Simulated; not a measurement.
# ReO6MgSr2, revPBE: a self-consistent calculation at fixed positions

Program: an electronic-structure code (development build), plane waves with its own PAW datasets. The cell is strained, with displaced atoms. It was generated, and needn't be a real material.

## Input

Lengths are in Å, energies in eV and positions fractional. Keys for the starting density, mixing and convergence are left out.

```yaml
crystal:
  lattice:
    - [0.214991, 5.501727, -0.02728]
    - [5.30044, 0.214991, 0.056051]
    - [2.717856, 2.877759, -4.038879]
  atoms:
    - { symbol: Re, position: [0.999774, 0.997249, 0.036166] }
    - { symbol: O, position: [0.300665, 0.23623, 0.981838] }
    - { symbol: O, position: [0.249104, 0.791262, 0.010618] }
    - { symbol: O, position: [0.760371, 0.697314, 0.003838] }
    - { symbol: O, position: [0.771294, 0.270288, 0.992177] }
    - { symbol: Mg, position: [0.505344, 0.459681, 0.985334] }
    - { symbol: O, position: [0.270588, 0.243921, 0.518707] }
    - { symbol: O, position: [0.732833, 0.711808, 0.542128] }
    - { symbol: Sr, position: [0.721432, 0.253828, 0.524973] }
    - { symbol: Sr, position: [0.228, 0.740991, 0.507237] }
kpoints:
  mp_grid: { grid: [4, 4, 5], shift: [0.0, 0.0, 0.0] }
magnetization:
  spin_polarized: false
scf:
  occupations: { method: fermi_dirac }
  lower_state_search: "off"
hamiltonian:
  pseudopotentials: { kind: paw }
  xc: revpbe
basis:
  ecutwfc: 420
```

## Result

- Free energy: -23318.1651 eV per cell, -2331.8165 eV per atom (its zero depends on the PAW datasets)
- Energy extrapolated to zero smearing: -23318.1208 eV per cell
- Valence electrons: 81
- k-points at the start of the run: 42
- Spin: not polarised

Electrons near each atom are the smooth valence density's integral over a sphere (radii in Å: Re 1.40, O 0.95, Mg 1.40, Sr 1.40). The spheres may overlap, only waves up to 11 Å⁻¹ are summed, and the values aren't ionic charges.

| Atom | Electrons |
|---|---|
| Re 1 | 14.84 |
| O 2 | 5.86 |
| O 3 | 5.94 |
| O 4 | 5.64 |
| O 5 | 5.86 |
| Mg 6 | 11.49 |
| O 7 | 5.68 |
| O 8 | 5.76 |
| Sr 9 | 8.17 |
| Sr 10 | 8.11 |

Long-wave Fourier components of the smooth valence density, as its integral over the cell times exp(-iG·r), in electrons:

| h k l | d, Å | Re | Im |
|---|---|---|---|
| 1 0 1 | 4.568 | 1.97 | -2.86 |
| 1 0 0 | 4.521 | 0.52 | 0.57 |
| 0 1 0 | 4.471 | 0.67 | -2.47 |
| 0 1 1 | 4.386 | 5.10 | -5.50 |
| 0 0 1 | 4.052 | 16.0 | 2.08 |
| 1 1 1 | 3.969 | 15.1 | -4.55 |
| 1 -1 0 | 3.665 | 15.2 | -10.7 |
| 1 1 0 | 2.847 | 14.4 | -0.25 |
| 1 1 2 | 2.825 | 12.9 | -1.67 |
| 1 -1 1 | 2.748 | 13.7 | -3.87 |
| 2 0 1 | 2.744 | 14.1 | 2.51 |
| 1 -1 -1 | 2.689 | 12.2 | -4.22 |
| 0 2 1 | 2.644 | 13.6 | 2.16 |
| 1 0 2 | 2.434 | -0.25 | -3.88 |

This state isn't known to be the ground state.
